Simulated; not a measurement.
# Mn4Ge4Yb4, a composed functional: a self-consistent calculation at fixed positions

Program: an electronic-structure code (development build), plane waves with its own PAW datasets. The cell is a known structure type with other elements put in, at an estimated volume. It was generated, and needn't be a real material.

## Input

Lengths are in Å, energies in eV and positions fractional. Keys for the starting density, mixing and convergence are left out.

```yaml
crystal:
  lattice:
    - [6.852178, 0.0, 0.0]
    - [0.0, 3.995725, 0.0]
    - [0.0, 0.0, 7.948643]
  atoms:
    - { symbol: Mn, position: [0.151, 0.25, 0.053] }
    - { symbol: Mn, position: [0.349, 0.75, 0.553] }
    - { symbol: Mn, position: [0.651, 0.25, 0.447] }
    - { symbol: Mn, position: [0.849, 0.75, 0.947] }
    - { symbol: Ge, position: [0.271, 0.25, 0.369] }
    - { symbol: Ge, position: [0.229, 0.75, 0.869] }
    - { symbol: Ge, position: [0.771, 0.25, 0.131] }
    - { symbol: Ge, position: [0.729, 0.75, 0.631] }
    - { symbol: Yb, position: [0.024, 0.25, 0.683] }
    - { symbol: Yb, position: [0.476, 0.75, 0.183] }
    - { symbol: Yb, position: [0.524, 0.25, 0.817] }
    - { symbol: Yb, position: [0.976, 0.75, 0.317] }
kpoints:
  mp_grid: { grid: [3, 5, 3], shift: [0.0, 0.0, 0.0] }
magnetization:
  spin_polarized: false
scf:
  occupations: { method: fermi_dirac }
  lower_state_search: standard
hamiltonian:
  pseudopotentials: { kind: paw }
  xc: { exchange: r2scan, correlation: pbe }
basis:
  ecutwfc: 500
```

## Result

- Free energy: -88037.4175 eV per cell, -7336.4515 eV per atom (its zero depends on the PAW datasets)
- Energy extrapolated to zero smearing: -88036.9618 eV per cell
- Valence electrons: 212
- k-points at the start of the run: 12
- Spin: not polarised

Electrons near each atom are the smooth valence density's integral over a sphere (radii in Å: Mn 1.40, Ge 1.40, Yb 1.40). The spheres may overlap, only waves up to 11 Å⁻¹ are summed, and the values aren't ionic charges.

| Atom | Electrons |
|---|---|
| Mn 1 | 14.46 |
| Mn 2 | 14.46 |
| Mn 3 | 14.46 |
| Mn 4 | 14.46 |
| Ge 5 | 13.26 |
| Ge 6 | 13.26 |
| Ge 7 | 13.26 |
| Ge 8 | 13.26 |
| Yb 9 | 22.08 |
| Yb 10 | 22.08 |
| Yb 11 | 22.08 |
| Yb 12 | 22.08 |

Long-wave Fourier components of the smooth valence density, as its integral over the cell times exp(-iG·r), in electrons:

| h k l | d, Å | Re | Im |
|---|---|---|---|
| 1 0 1 | 5.190 | -0.18 | 0.00 |
| 1 0 -1 | 5.190 | -0.18 | 0.00 |
| 0 0 2 | 3.974 | -15.8 | 0.00 |
| 0 1 1 | 3.570 | 19.5 | 0.00 |
| 0 1 -1 | 3.570 | -19.5 | 0.00 |
| 1 0 2 | 3.438 | 10.9 | 0.00 |
| 1 0 -2 | 3.438 | -10.9 | 0.00 |
| 2 0 0 | 3.426 | 12.6 | 0.00 |
| 1 1 1 | 3.166 | -2.00 | 0.00 |
| 1 1 -1 | 3.166 | -2.00 | 0.00 |
| 1 -1 1 | 3.166 | 2.00 | 0.00 |
| 1 -1 -1 | 3.166 | 2.00 | 0.00 |
| 2 0 1 | 3.146 | 12.8 | 0.00 |
| 2 0 -1 | 3.146 | -12.8 | 0.00 |

This state isn't known to be the ground state.
